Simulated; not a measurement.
# Ba3SrGe2Ga2N2, PBE: a self-consistent calculation at fixed positions

Program: an electronic-structure code (development build), plane waves with its own PAW datasets. The cell is a crystal's, with a point defect. It was generated, and needn't be a real material.

## Input

Lengths are in Å, energies in eV and positions fractional. Keys for the starting density, mixing and convergence are left out.

```yaml
crystal:
  lattice:
    - [7.587416, 0.003765, -0.236812]
    - [0.002187, 4.283494, 0.02703]
    - [-3.4409, 0.055022, 8.943634]
  atoms:
    - { symbol: Ba, position: [0.799357, 0.235986, 0.017412] }
    - { symbol: Sr, position: [0.186019, 0.743265, 0.964494] }
    - { symbol: Ba, position: [0.813764, 0.245964, 0.614355] }
    - { symbol: Ba, position: [0.208074, 0.815522, 0.396079] }
    - { symbol: Ge, position: [0.360988, 0.228908, 0.714334] }
    - { symbol: Ge, position: [0.649137, 0.750308, 0.281572] }
    - { symbol: Ga, position: [0.439425, 0.224501, 0.239398] }
    - { symbol: Ga, position: [0.552134, 0.764534, 0.765428] }
    - { symbol: "N", position: [0.162998, 0.259313, 0.16606] }
    - { symbol: "N", position: [0.849779, 0.803769, 0.824549] }
kpoints:
  mp_grid: { grid: [3, 4, 2], shift: [0.5, 0.0, 0.5] }
magnetization:
  spin_polarized: false
scf:
  occupations: { method: fermi_dirac }
  lower_state_search: "off"
hamiltonian:
  pseudopotentials: { kind: paw }
  xc: pbe
basis:
  ecutwfc: 420
```

## Result

- Free energy: -38321.9071 eV per cell, -3832.1907 eV per atom (its zero depends on the PAW datasets)
- Energy extrapolated to zero smearing: -38321.8760 eV per cell
- Valence electrons: 104
- k-points at the start of the run: 12
- Spin: not polarised

Electrons near each atom are the smooth valence density's integral over a sphere (radii in Å: Ba 1.40, Sr 1.40, Ge 1.40, Ga 1.40, N 1.02). The spheres may overlap, only waves up to 11 Å⁻¹ are summed, and the values aren't ionic charges.

| Atom | Electrons |
|---|---|
| Ba 1 | 7.42 |
| Sr 2 | 8.06 |
| Ba 3 | 7.37 |
| Ba 4 | 7.36 |
| Ge 5 | 12.91 |
| Ge 6 | 12.82 |
| Ga 7 | 12.24 |
| Ga 8 | 12.13 |
| N 9 | 4.68 |
| N 10 | 4.68 |

Long-wave Fourier components of the smooth valence density, as its integral over the cell times exp(-iG·r), in electrons:

| h k l | d, Å | Re | Im |
|---|---|---|---|
| 0 0 1 | 8.831 | 5.06 | 1.49 |
| 1 0 0 | 6.996 | -22.5 | -0.73 |
| 1 0 -1 | 6.952 | 7.95 | -0.30 |
| 1 0 1 | 4.672 | 4.19 | 0.60 |
| 1 0 -2 | 4.633 | 35.7 | -1.06 |
| 0 0 2 | 4.416 | -33.2 | 1.24 |
| 0 1 0 | 4.283 | 8.02 | 0.34 |
| 0 1 1 | 3.873 | -2.58 | 2.14 |
| 0 1 -1 | 3.835 | 0.39 | 0.31 |
| 2 0 -1 | 3.795 | 16.0 | -4.90 |
| 1 1 0 | 3.662 | -14.2 | -0.72 |
| 1 -1 -1 | 3.654 | 1.65 | 4.08 |
| 1 -1 0 | 3.644 | 10.2 | -1.62 |
| 1 1 -1 | 3.639 | 1.73 | 0.96 |

This state isn't known to be the ground state.
